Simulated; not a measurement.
# Cs4Ho2As4, PBE: a self-consistent calculation at fixed positions

Program: an electronic-structure code (development build), plane waves with its own PAW datasets. The cell is a known structure type with other elements put in, at an estimated volume. It was generated, and needn't be a real material.

## Input

Lengths are in Å, energies in eV and positions fractional. Keys for the starting density, mixing and convergence are left out.

```yaml
crystal:
  lattice:
    - [0.0, 0.0, 6.492209]
    - [7.293623, -3.828077, 3.246104]
    - [7.293623, 3.828077, -3.246104]
  atoms:
    - { symbol: Cs, position: [0.3356, 0.0173, 0.6885] }
    - { symbol: Cs, position: [0.6644, 0.9827, 0.3115] }
    - { symbol: Cs, position: [0.1644, 0.6885, 0.0173] }
    - { symbol: Cs, position: [0.8356, 0.3115, 0.9827] }
    - { symbol: Ho, position: [0.25, 0.5, 0.5] }
    - { symbol: Ho, position: [0.75, 0.5, 0.5] }
    - { symbol: As, position: [0.3458, 0.7452, 0.4368] }
    - { symbol: As, position: [0.6542, 0.2548, 0.5632] }
    - { symbol: As, position: [0.1542, 0.4368, 0.7452] }
    - { symbol: As, position: [0.8458, 0.5632, 0.2548] }
kpoints:
  mp_grid: { grid: [4, 3, 3], shift: [0.0, 0.0, 0.0] }
magnetization:
  spin_polarized: false
scf:
  occupations: { method: fermi_dirac, width: 0.0274 }
  lower_state_search: "off"
hamiltonian:
  pseudopotentials: { kind: paw }
  xc: pbe
basis:
  ecutwfc: 420
```

## Result

- Free energy: -64741.1233 eV per cell, -6474.1123 eV per atom (its zero depends on the PAW datasets)
- Energy extrapolated to zero smearing: -64741.0705 eV per cell
- Valence electrons: 138
- k-points at the start of the run: 14
- Spin: not polarised

Electrons near each atom are the smooth valence density's integral over a sphere (radii in Å: Cs 1.40, Ho 1.40, As 1.40). The spheres may overlap, only waves up to 11 Å⁻¹ are summed, and the values aren't ionic charges.

| Atom | Electrons |
|---|---|
| Cs 1 | 6.70 |
| Cs 2 | 6.70 |
| Cs 3 | 6.70 |
| Cs 4 | 6.70 |
| Ho 5 | 19.66 |
| Ho 6 | 19.66 |
| As 7 | 14.37 |
| As 8 | 14.37 |
| As 9 | 14.37 |
| As 10 | 14.37 |

Long-wave Fourier components of the smooth valence density, as its integral over the cell times exp(-iG·r), in electrons:

| h k l | d, Å | Re | Im |
|---|---|---|---|
| 0 1 1 | 7.294 | 53.7 | 0.00 |
| 0 0 1 | 6.779 | -55.7 | 0.00 |
| 0 1 0 | 6.779 | -55.7 | 0.00 |
| 0 1 2 | 4.105 | -37.6 | 0.00 |
| 0 2 1 | 4.105 | -37.6 | 0.00 |
| 1 0 -2 | 4.097 | -20.3 | 0.00 |
| 1 1 1 | 4.097 | -20.3 | 0.00 |
| 1 2 0 | 4.097 | 20.3 | 0.00 |
| 1 -1 -1 | 4.097 | 20.3 | 0.00 |
| 0 1 -1 | 3.828 | 6.16 | 0.00 |
| 0 2 2 | 3.647 | -13.5 | 0.00 |
| 0 0 2 | 3.390 | 24.8 | 0.00 |
| 0 2 0 | 3.390 | 24.8 | 0.00 |
| 2 1 -1 | 3.246 | 27.8 | 0.00 |

This state isn't known to be the ground state.
